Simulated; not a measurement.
# VCa2N2, a composed functional: a self-consistent calculation at fixed positions

Program: an electronic-structure code (development build), plane waves with its own PAW datasets. The cell is a known structure type with other elements put in, at an estimated volume. It was generated, and needn't be a real material.

## Input

Lengths are in Å, energies in eV and positions fractional. Keys for the starting density, mixing and convergence are left out.

```yaml
crystal:
  lattice:
    - [0.0, 3.62053923, 0.0]
    - [3.62053923, 0.0, 0.0]
    - [1.81026911, 1.81026911, -6.18001076]
  atoms:
    - { symbol: V, position: [0.0, 0.0, 0.0], spin: 2.0 }
    - { symbol: Ca, position: [0.34681, 0.34681, 0.30638] }
    - { symbol: Ca, position: [0.65319, 0.65319, 0.69362] }
    - { symbol: "N", position: [0.14331, 0.14331, 0.71338] }
    - { symbol: "N", position: [0.85669, 0.85669, 0.28662] }
kpoints:
  mp_grid: { grid: [5, 5, 3], shift: [0, 0, 0] }
magnetization:
  spin_polarized: true
scf:
  occupations: { method: fermi_dirac }
hamiltonian:
  pseudopotentials: { kind: paw }
  xc:
    exchange: hjs_pbesol
    correlation: pbesol
    exx: { coeff: 0.187, omega: 0.255 }
basis:
  ecutwfc: 420
```

## Result

- Free energy: -7252.3482 eV per cell, -1450.4696 eV per atom (its zero depends on the PAW datasets)
- Energy extrapolated to zero smearing: -7252.3400 eV per cell
- Valence electrons: 43
- k-points at the start of the run: 24
- Spin: collinear
- Total spin moment of the cell: about 1.4 μB

Electrons near each atom are the smooth valence density's integral over a sphere (radii in Å: V 1.40, Ca 1.40, N 1.02). The spheres may overlap, only waves up to 11 Å⁻¹ are summed, and the values aren't ionic charges. The spin moments are the program's own, from other spheres that don't overlap.

| Atom | Electrons | Spin moment, μB |
|---|---|---|
| V 1 | 13.06 | 0.88 |
| Ca 2 | 8.55 | 0.00 |
| Ca 3 | 8.55 | 0.00 |
| N 4 | 4.91 | -0.05 |
| N 5 | 4.91 | -0.05 |

Long-wave Fourier components of the smooth valence density, as its integral over the cell times exp(-iG·r), in electrons:

| h k l | d, Å | Re | Im |
|---|---|---|---|
| 0 0 1 | 6.180 | 3.50 | 0.00 |
| 0 1 0 | 3.474 | 6.77 | 0.00 |
| 0 1 1 | 3.474 | 6.77 | 0.00 |
| 1 0 0 | 3.474 | 6.77 | 0.00 |
| 1 0 1 | 3.474 | 6.77 | 0.00 |
| 0 0 2 | 3.090 | -6.91 | 0.00 |
| 0 1 2 | 2.720 | 11.9 | 0.00 |
| 0 1 -1 | 2.720 | 11.9 | 0.00 |
| 1 0 2 | 2.720 | 11.9 | 0.00 |
| 1 0 -1 | 2.720 | 11.9 | 0.00 |
| 1 1 1 | 2.560 | 23.0 | 0.00 |
| 1 -1 0 | 2.560 | 23.0 | 0.00 |
| 1 1 0 | 2.365 | 2.36 | 0.00 |
| 1 1 2 | 2.365 | 2.36 | 0.00 |

This state isn't known to be the ground state.
